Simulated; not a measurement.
# Cr2F6, r2SCAN: a self-consistent calculation at fixed positions

Program: an electronic-structure code (development build), plane waves with its own PAW datasets. The cell matches entry 2102652 of the Crystallography Open Database, at 0.984 times its volume per atom.

## Input

Lengths are in Å, energies in eV and positions fractional. Keys for the starting density, mixing and convergence are left out.

```yaml
crystal:
  lattice:
    - [2.47955393, 1.43157031, 4.38070938]
    - [-2.47955393, 1.43157031, 4.38070938]
    - [0.0, -2.86314062, 4.38070938]
  atoms:
    - { symbol: Cr, position: [0.0, 0.0, 0.0] }
    - { symbol: Cr, position: [0.5, 0.5, 0.5] }
    - { symbol: F, position: [0.8653, 0.6347, 0.25] }
    - { symbol: F, position: [0.25, 0.8653, 0.6347] }
    - { symbol: F, position: [0.6347, 0.25, 0.8653] }
    - { symbol: F, position: [0.1347, 0.3653, 0.75] }
    - { symbol: F, position: [0.75, 0.1347, 0.3653] }
    - { symbol: F, position: [0.3653, 0.75, 0.1347] }
kpoints:
  mp_grid: { grid: [5, 5, 5], shift: [0.0, 0.0, 0.0] }
magnetization:
  spin_polarized: true
scf:
  occupations: { method: methfessel_paxton, width: 0.0192 }
hamiltonian:
  pseudopotentials: { kind: paw }
  xc: r2scan
basis:
  ecutwfc: 500
```

## Result

- Free energy: -11631.3763 eV per cell, -1453.9220 eV per atom (its zero depends on the PAW datasets)
- Energy extrapolated to zero smearing: -11631.3763 eV per cell
- Valence electrons: 70
- k-points at the start of the run: 63 (the crystal's symmetry wasn't imposed)
- Spin: collinear
- Total spin moment of the cell: about 0.0 μB

Electrons near each atom are the smooth valence density's integral over a sphere (radii in Å: Cr 1.40, F 0.96). The spheres may overlap, only waves up to 11 Å⁻¹ are summed, and the values aren't ionic charges. The spin moments are the program's own, from other spheres that don't overlap.

| Atom | Electrons | Spin moment, μB |
|---|---|---|
| Cr 1 | 14.38 | -2.35 |
| Cr 2 | 14.38 | 2.35 |
| F 3 | 6.80 | 0.00 |
| F 4 | 6.80 | 0.00 |
| F 5 | 6.80 | 0.00 |
| F 6 | 6.80 | 0.00 |
| F 7 | 6.80 | 0.00 |
| F 8 | 6.80 | 0.00 |

Long-wave Fourier components of the smooth valence density, as its integral over the cell times exp(-iG·r), in electrons:

| h k l | d, Å | Re | Im |
|---|---|---|---|
| 0 1 1 | 3.595 | 26.1 | 0.00 |
| 1 0 1 | 3.595 | 26.1 | 0.00 |
| 1 1 0 | 3.595 | 26.1 | 0.00 |
| 1 2 1 | 2.610 | 11.7 | 0.00 |
| 2 1 1 | 2.610 | 11.7 | 0.00 |
| 1 1 2 | 2.610 | 11.7 | 0.00 |
| 1 -1 0 | 2.480 | 2.75 | 0.00 |
| 0 1 -1 | 2.480 | 2.75 | 0.00 |
| 1 0 -1 | 2.480 | 2.75 | 0.00 |
| 2 2 2 | 2.190 | -11.8 | 0.00 |
| 0 2 1 | 2.158 | -20.1 | 0.00 |
| 2 0 1 | 2.158 | 20.1 | 0.00 |
| 1 2 0 | 2.158 | 20.1 | 0.00 |
| 2 1 0 | 2.158 | -20.1 | 0.00 |

This state isn't known to be the ground state.
